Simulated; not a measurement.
# FeAlF5PbBa3O, a composed functional: a self-consistent calculation at fixed positions

Program: an electronic-structure code (development build), plane waves with its own PAW datasets. The cell is a stack of two films. It was generated, and needn't be a real material.

## Input

Lengths are in Å, energies in eV and positions fractional. Keys for the starting density, mixing and convergence are left out.

```yaml
crystal:
  lattice:
    - [5.425293, -0.041506, 0.016368]
    - [0.058757, 5.330805, 0.089]
    - [0.029817, 0.16164, 9.787638]
  atoms:
    - { symbol: Fe, position: [0.60994, 0.9484, 0.24896] }
    - { symbol: Al, position: [0.109731, 0.473593, 0.259109] }
    - { symbol: F, position: [0.330508, 0.735224, 0.231274] }
    - { symbol: F, position: [0.869715, 0.226671, 0.263444] }
    - { symbol: F, position: [0.010301, 0.560465, 0.122399] }
    - { symbol: F, position: [0.324271, 0.257646, 0.166951] }
    - { symbol: F, position: [0.662411, 0.929971, 0.049336] }
    - { symbol: Pb, position: [0.422783, 0.991297, 0.504328] }
    - { symbol: Ba, position: [0.957113, 0.94076, 0.804419] }
    - { symbol: Ba, position: [0.950467, 0.480602, 0.505384] }
    - { symbol: Ba, position: [0.422316, 0.487788, 0.79842] }
    - { symbol: O, position: [0.956863, 0.465743, 0.808952] }
kpoints:
  mp_grid: { grid: [4, 4, 2], shift: [0.0, 0.5, 0.5] }
magnetization:
  spin_polarized: true
scf:
  occupations: { method: cold, width: 0.1453 }
hamiltonian:
  pseudopotentials: { kind: paw }
  xc:
    exchange: { pbe: { weight: 1.0, kappa: 0.63, mu: 0.2595 } }
    correlation: pbe
basis:
  ecutwfc: 420
```

## Result

- Free energy: -39565.7649 eV per cell, -3297.1471 eV per atom (its zero depends on the PAW datasets)
- Energy extrapolated to zero smearing: -39565.7720 eV per cell
- Valence electrons: 104
- k-points at the start of the run: 16
- Spin: collinear
- Total spin moment of the cell: about 3.8 μB

Electrons near each atom are the smooth valence density's integral over a sphere (radii in Å: Fe 1.40, Al 1.40, F 0.96, Pb 1.40, Ba 1.40, O 0.95). The spheres may overlap, only waves up to 11 Å⁻¹ are summed, and the values aren't ionic charges. The spin moments are the program's own, from other spheres that don't overlap.

| Atom | Electrons | Spin moment, μB |
|---|---|---|
| Fe 1 | 15.33 | 3.22 |
| Al 2 | 4.97 | -0.02 |
| F 3 | 6.75 | 0.05 |
| F 4 | 6.73 | 0.03 |
| F 5 | 6.85 | 0.00 |
| F 6 | 6.70 | 0.02 |
| F 7 | 6.66 | 0.07 |
| Pb 8 | 12.09 | 0.04 |
| Ba 9 | 7.37 | 0.01 |
| Ba 10 | 7.46 | -0.07 |
| Ba 11 | 7.37 | 0.02 |
| O 12 | 5.57 | -0.02 |

Long-wave Fourier components of the smooth valence density, as its integral over the cell times exp(-iG·r), in electrons:

| h k l | d, Å | Re | Im |
|---|---|---|---|
| 0 0 1 | 9.783 | 0.97 | -21.6 |
| 1 0 0 | 5.425 | -5.56 | 3.20 |
| 0 1 0 | 5.329 | 10.1 | 3.37 |
| 0 0 2 | 4.892 | -22.4 | -6.29 |
| 1 0 1 | 4.756 | 8.21 | 17.1 |
| 0 1 1 | 4.746 | -4.99 | -11.8 |
| 1 0 -1 | 4.733 | 2.12 | -7.96 |
| 0 1 -1 | 4.616 | -5.95 | 17.2 |
| 1 1 0 | 3.808 | -27.0 | 4.34 |
| 1 -1 0 | 3.796 | -26.1 | 17.6 |
| 0 1 2 | 3.665 | 2.52 | 0.35 |
| 1 0 2 | 3.644 | -5.16 | 1.20 |
| 1 0 -2 | 3.623 | 3.92 | -6.23 |
| 1 1 1 | 3.582 | 3.31 | 27.8 |

This state isn't known to be the ground state.
